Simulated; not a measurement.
# S6Na6O2Mn2, a composed functional: a self-consistent calculation at fixed positions

Program: an electronic-structure code (development build), plane waves with its own PAW datasets. The cell is a known structure type with other elements put in, at an estimated volume. It was generated, and needn't be a real material.

## Input

Lengths are in Å, energies in eV and positions fractional. Keys for the starting density, mixing and convergence are left out.

```yaml
crystal:
  lattice:
    - [4.79391016, 5.91367685, 0.0]
    - [4.79391016, -5.91367685, 0.0]
    - [0.0, 0.0, -5.84635224]
  atoms:
    - { symbol: S, position: [0.11853, 0.88147, 0.9813] }
    - { symbol: S, position: [0.88147, 0.11853, 0.4813] }
    - { symbol: Na, position: [0.41361, 0.17365, 0.983] }
    - { symbol: Na, position: [0.58639, 0.82635, 0.483] }
    - { symbol: Na, position: [0.82635, 0.58639, 0.983] }
    - { symbol: Na, position: [0.17365, 0.41361, 0.483] }
    - { symbol: O, position: [0.301, 0.699, 0.6034] }
    - { symbol: O, position: [0.699, 0.301, 0.1034] }
    - { symbol: Na, position: [0.11808, 0.88192, 0.4626] }
    - { symbol: Na, position: [0.88192, 0.11808, 0.9626] }
    - { symbol: Mn, position: [0.29633, 0.70367, 0.8851] }
    - { symbol: Mn, position: [0.70367, 0.29633, 0.3851] }
    - { symbol: S, position: [0.56499, 0.81321, 8.0e-05] }
    - { symbol: S, position: [0.43501, 0.18679, 0.50008] }
    - { symbol: S, position: [0.18679, 0.43501, 8.0e-05] }
    - { symbol: S, position: [0.81321, 0.56499, 0.50008] }
kpoints:
  mp_grid: { grid: [3, 3, 3], shift: [0.5, 0.5, 0.5] }
magnetization:
  spin_polarized: false
scf:
  occupations: { method: fermi_dirac }
  lower_state_search: "off"
hamiltonian:
  pseudopotentials: { kind: paw }
  xc: { exchange: { b88: 0.41, rpbe: 0.59 }, correlation: pbe }
basis:
  ecutwfc: 420
```

## Result

- Free energy: -23324.0483 eV per cell, -1457.7530 eV per atom (its zero depends on the PAW datasets)
- Energy extrapolated to zero smearing: -23323.7985 eV per cell
- Valence electrons: 132
- k-points at the start of the run: 8
- Spin: not polarised

Electrons near each atom are the smooth valence density's integral over a sphere (radii in Å: S 1.32, Na 1.40, O 0.95, Mn 1.40). The spheres may overlap, only waves up to 11 Å⁻¹ are summed, and the values aren't ionic charges.

| Atom | Electrons |
|---|---|
| S 1 | 5.37 |
| S 2 | 5.37 |
| Na 3 | 8.29 |
| Na 4 | 8.29 |
| Na 5 | 8.29 |
| Na 6 | 8.29 |
| O 7 | 5.70 |
| O 8 | 5.70 |
| Na 9 | 8.28 |
| Na 10 | 8.28 |
| Mn 11 | 15.79 |
| Mn 12 | 15.79 |
| S 13 | 5.34 |
| S 14 | 5.34 |
| S 15 | 5.34 |
| S 16 | 5.34 |

Long-wave Fourier components of the smooth valence density, as its integral over the cell times exp(-iG·r), in electrons:

| h k l | d, Å | Re | Im |
|---|---|---|---|
| 0 1 0 | 7.448 | -3.76 | 0.00 |
| 1 0 0 | 7.448 | -3.76 | 0.00 |
| 1 -1 0 | 5.914 | -26.9 | 0.00 |
| 1 1 0 | 4.794 | 21.2 | 0.00 |
| 0 1 1 | 4.599 | -19.6 | 4.60 |
| 0 1 -1 | 4.599 | 19.6 | 4.60 |
| 1 0 1 | 4.599 | 19.6 | -4.60 |
| 1 0 -1 | 4.599 | -19.6 | -4.60 |
| 1 -1 1 | 4.158 | -11.9 | -2.14 |
| 1 -1 -1 | 4.158 | 11.9 | -2.14 |
| 0 2 0 | 3.724 | -27.0 | 0.00 |
| 2 0 0 | 3.724 | -27.0 | 0.00 |
| 1 -2 0 | 3.646 | 21.0 | 0.00 |
| 2 -1 0 | 3.646 | 21.0 | 0.00 |

This state isn't known to be the ground state.
